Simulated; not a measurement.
# Na4Cd8, r2SCAN: a self-consistent calculation at fixed positions

Program: an electronic-structure code (development build), plane waves with its own PAW datasets. The cell is a known structure type with other elements put in, at an estimated volume, with no exact symmetry. It was generated, and needn't be a real material.

## Input

Lengths are in Å, energies in eV and positions fractional. Keys for the starting density, mixing and convergence are left out.

```yaml
crystal:
  lattice:
    - [5.49387645, -0.03430251, 0.01394666]
    - [-2.77664504, 4.72544051, 0.13824943]
    - [0.0231766, 0.27867543, 9.39602407]
  atoms:
    - { symbol: Na, position: [0.320492, 0.6668, 0.568602] }
    - { symbol: Na, position: [0.692725, 0.330764, 0.064024] }
    - { symbol: Na, position: [0.32149, 0.669777, 0.922583] }
    - { symbol: Na, position: [0.673283, 0.353741, 0.427213] }
    - { symbol: Cd, position: [0.012177, 0.005364, 0.49798] }
    - { symbol: Cd, position: [0.990097, 0.012084, 0.99372] }
    - { symbol: Cd, position: [0.170304, 0.357868, 0.273353] }
    - { symbol: Cd, position: [0.809099, 0.15042, 0.740703] }
    - { symbol: Cd, position: [0.663251, 0.826448, 0.248081] }
    - { symbol: Cd, position: [0.83072, 0.661042, 0.749028] }
    - { symbol: Cd, position: [0.179865, 0.825916, 0.239867] }
    - { symbol: Cd, position: [0.354561, 0.190335, 0.763275] }
kpoints:
  mp_grid: { grid: [4, 4, 2], shift: [0.0, 0.5, 0.5] }
magnetization:
  spin_polarized: false
scf:
  occupations: { method: fermi_dirac }
  lower_state_search: "off"
hamiltonian:
  pseudopotentials: { kind: paw }
  xc: r2scan
basis:
  ecutwfc: 500
```

## Result

- Free energy: -72099.6825 eV per cell, -6008.3069 eV per atom (its zero depends on the PAW datasets)
- Energy extrapolated to zero smearing: -72099.6157 eV per cell
- Valence electrons: 196
- k-points at the start of the run: 16
- Spin: not polarised

Electrons near each atom are the smooth valence density's integral over a sphere (radii in Å: Na 1.40, Cd 1.40). The spheres may overlap, only waves up to 11 Å⁻¹ are summed, and the values aren't ionic charges.

| Atom | Electrons |
|---|---|
| Na 1 | 8.35 |
| Na 2 | 8.35 |
| Na 3 | 8.36 |
| Na 4 | 8.36 |
| Cd 5 | 18.93 |
| Cd 6 | 18.91 |
| Cd 7 | 19.01 |
| Cd 8 | 18.98 |
| Cd 9 | 18.98 |
| Cd 10 | 18.98 |
| Cd 11 | 18.97 |
| Cd 12 | 18.99 |

Long-wave Fourier components of the smooth valence density, as its integral over the cell times exp(-iG·r), in electrons:

| h k l | d, Å | Re | Im |
|---|---|---|---|
| 0 0 1 | 9.383 | -1.01 | 1.11 |
| 1 -1 0 | 4.770 | 28.9 | 2.89 |
| 1 0 0 | 4.717 | 31.0 | 1.38 |
| 0 1 0 | 4.702 | 29.5 | 0.45 |
| 0 0 2 | 4.691 | -46.4 | 5.76 |
| 0 1 1 | 4.309 | 22.7 | 3.46 |
| 1 -1 -1 | 4.297 | -21.5 | -3.70 |
| 1 0 1 | 4.275 | -20.9 | 0.02 |
| 1 -1 1 | 4.208 | 17.3 | 1.39 |
| 1 0 -1 | 4.156 | 18.1 | 4.35 |
| 0 1 -1 | 4.105 | -16.4 | -1.63 |
| 0 1 2 | 3.426 | 15.3 | -7.24 |
| 1 -1 -2 | 3.389 | 9.52 | -6.88 |
| 1 0 2 | 3.386 | 19.0 | -1.84 |

This state isn't known to be the ground state.
